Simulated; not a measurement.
# Y2Ta2O8, a composed functional: a self-consistent calculation at fixed positions

Program: an electronic-structure code (development build), plane waves with its own PAW datasets. The cell matches entry 9011071 of the Crystallography Open Database, at 1.001 times its volume per atom.

## Input

Lengths are in Å, energies in eV and positions fractional. Keys for the starting density, mixing and convergence are left out.

```yaml
crystal:
  lattice:
    - [5.293085, 0.0, 0.0]
    - [0.0, 5.452118, 0.0]
    - [-0.573268, 0.0, 5.078801]
  atoms:
    - { symbol: "Y", position: [0.25, 0.7694, 0.0] }
    - { symbol: "Y", position: [0.75, 0.2306, 0.0] }
    - { symbol: Ta, position: [0.25, 0.3056, 0.5] }
    - { symbol: Ta, position: [0.75, 0.6944, 0.5] }
    - { symbol: O, position: [0.49, 0.462, 0.266] }
    - { symbol: O, position: [0.01, 0.462, 0.734] }
    - { symbol: O, position: [0.51, 0.538, 0.734] }
    - { symbol: O, position: [0.99, 0.538, 0.266] }
    - { symbol: O, position: [0.081, 0.069, 0.258] }
    - { symbol: O, position: [0.419, 0.069, 0.742] }
    - { symbol: O, position: [0.919, 0.931, 0.742] }
    - { symbol: O, position: [0.581, 0.931, 0.258] }
kpoints:
  mp_grid: { grid: [4, 4, 4], shift: [0.5, 0.5, 0.5] }
magnetization:
  spin_polarized: false
scf:
  occupations: { method: gaussian, width: 0.2913 }
  lower_state_search: "off"
hamiltonian:
  pseudopotentials: { kind: paw }
  xc:
    exchange: { pbe: { weight: 1.0, kappa: 0.816, mu: 0.255 } }
    correlation: pbesol
basis:
  ecutwfc: 420
```

## Result

- Free energy: -32339.3655 eV per cell, -2694.9471 eV per atom (its zero depends on the PAW datasets)
- Energy extrapolated to zero smearing: -32339.3655 eV per cell
- Valence electrons: 96
- k-points at the start of the run: 16
- Spin: not polarised

Electrons near each atom are the smooth valence density's integral over a sphere (radii in Å: Y 1.40, Ta 1.40, O 0.95). The spheres may overlap, only waves up to 11 Å⁻¹ are summed, and the values aren't ionic charges.

| Atom | Electrons |
|---|---|
| Y 1 | 8.97 |
| Y 2 | 8.97 |
| Ta 3 | 11.69 |
| Ta 4 | 11.69 |
| O 5 | 5.80 |
| O 6 | 5.80 |
| O 7 | 5.80 |
| O 8 | 5.80 |
| O 9 | 5.78 |
| O 10 | 5.78 |
| O 11 | 5.78 |
| O 12 | 5.78 |

Long-wave Fourier components of the smooth valence density, as its integral over the cell times exp(-iG·r), in electrons:

| h k l | d, Å | Re | Im |
|---|---|---|---|
| 0 1 0 | 5.452 | -6.13 | 0.00 |
| 0 0 1 | 5.079 | -6.57 | 0.00 |
| 1 1 0 | 3.785 | -6.46 | 0.00 |
| 1 -1 0 | 3.785 | 6.46 | 0.00 |
| 0 1 1 | 3.716 | 7.96 | 0.00 |
| 0 1 -1 | 3.716 | 7.96 | 0.00 |
| 1 1 -1 | 3.160 | 26.6 | 0.00 |
| 1 -1 -1 | 3.160 | -26.6 | 0.00 |
| 1 1 1 | 2.924 | 19.7 | 0.00 |
| 1 -1 1 | 2.924 | -19.7 | 0.00 |
| 0 2 0 | 2.726 | 8.26 | 0.00 |
| 2 0 0 | 2.630 | 5.17 | 0.00 |
| 0 0 2 | 2.539 | -12.7 | 0.00 |
| 2 0 -1 | 2.450 | 11.2 | 0.00 |

This state isn't known to be the ground state.
